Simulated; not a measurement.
# Li4Pd2Ge2S8, a composed functional: a self-consistent calculation at fixed positions

Program: an electronic-structure code (development build), plane waves with its own PAW datasets. The cell is a slab in vacuum. It was generated, and needn't be a real material.

## Input

Lengths are in Å, energies in eV and positions fractional. Keys for the starting density, mixing and convergence are left out.

```yaml
crystal:
  lattice:
    - [6.307482, 0.0, 0.0]
    - [0.135465, -8.034581, 0.0]
    - [0.0, 0.0, 21.42563174]
  atoms:
    - { symbol: Li, position: [0.041025, 0.899044, 0.45517277] }
    - { symbol: Li, position: [0.560552, 0.398023, 0.55056493] }
    - { symbol: Li, position: [0.538712, 0.1131, 0.40258797] }
    - { symbol: Li, position: [0.015283, 0.618446, 0.58924196] }
    - { symbol: Pd, position: [0.523574, 0.64926, 0.39790565] }
    - { symbol: Pd, position: [0.006732, 0.131872, 0.60327891] }
    - { symbol: Ge, position: [0.028671, 0.388465, 0.44182898] }
    - { symbol: Ge, position: [0.522149, 0.871428, 0.55648773] }
    - { symbol: S, position: [0.632784, 0.642966, 0.60278418] }
    - { symbol: S, position: [0.118034, 0.153033, 0.39672109] }
    - { symbol: S, position: [0.633727, 0.87448, 0.45343954] }
    - { symbol: S, position: [0.118101, 0.368739, 0.54313661] }
    - { symbol: S, position: [0.671739, 0.395501, 0.44321396] }
    - { symbol: S, position: [0.163836, 0.868602, 0.5583568] }
    - { symbol: S, position: [0.164226, 0.639546, 0.3990163] }
    - { symbol: S, position: [0.641424, 0.119471, 0.59901942] }
kpoints:
  mp_grid: { grid: [3, 3, 1], shift: [0.5, 0.5, 0.0] }
magnetization:
  spin_polarized: false
scf:
  occupations: { method: cold, width: 0.0438 }
  lower_state_search: "off"
hamiltonian:
  pseudopotentials: { kind: paw }
  xc: { exchange: { b88: 0.73, pbe: 0.27 }, correlation: pbe }
efield:
  axis: 3
  dipole_correction: true
  amplitude: -0.162
basis:
  ecutwfc: 420
```

## Result

- Free energy: -30639.8676 eV per cell, -1914.9917 eV per atom (its zero depends on the PAW datasets)
- Energy extrapolated to zero smearing: -30639.8687 eV per cell
- Valence electrons: 124
- k-points at the start of the run: 5
- Spin: not polarised

Electrons near each atom are the smooth valence density's integral over a sphere (radii in Å: Li 1.40, Pd 1.40, Ge 1.40, S 1.32). The spheres may overlap, only waves up to 11 Å⁻¹ are summed, and the values aren't ionic charges.

| Atom | Electrons |
|---|---|
| Li 1 | 2.78 |
| Li 2 | 2.79 |
| Li 3 | 2.61 |
| Li 4 | 2.84 |
| Pd 5 | 17.27 |
| Pd 6 | 17.14 |
| Ge 7 | 13.21 |
| Ge 8 | 13.17 |
| S 9 | 5.36 |
| S 10 | 5.32 |
| S 11 | 5.41 |
| S 12 | 5.36 |
| S 13 | 5.35 |
| S 14 | 5.36 |
| S 15 | 5.29 |
| S 16 | 5.30 |

Long-wave Fourier components of the smooth valence density, as its integral over the cell times exp(-iG·r), in electrons:

| h k l | d, Å | Re | Im |
|---|---|---|---|
| 0 0 1 | 21.426 | -106 | -0.12 |
| 0 0 2 | 10.713 | 61.1 | 0.17 |
| 0 1 0 | 8.035 | 0.27 | 3.04 |
| 0 1 1 | 7.523 | 7.07 | 14.4 |
| 0 1 -1 | 7.523 | -7.02 | -19.8 |
| 0 0 3 | 7.142 | -7.46 | -0.10 |
| 0 1 2 | 6.428 | -10.3 | -26.1 |
| 0 1 -2 | 6.428 | 8.90 | 29.7 |
| 1 0 0 | 6.307 | 0.62 | 2.20 |
| 1 0 1 | 6.050 | -4.29 | 5.77 |
| 1 0 -1 | 6.050 | 3.21 | -9.41 |
| 1 0 2 | 5.435 | 5.10 | -9.68 |
| 1 0 -2 | 5.435 | -4.42 | 11.4 |
| 0 0 4 | 5.356 | -34.8 | -0.09 |

This state isn't known to be the ground state.
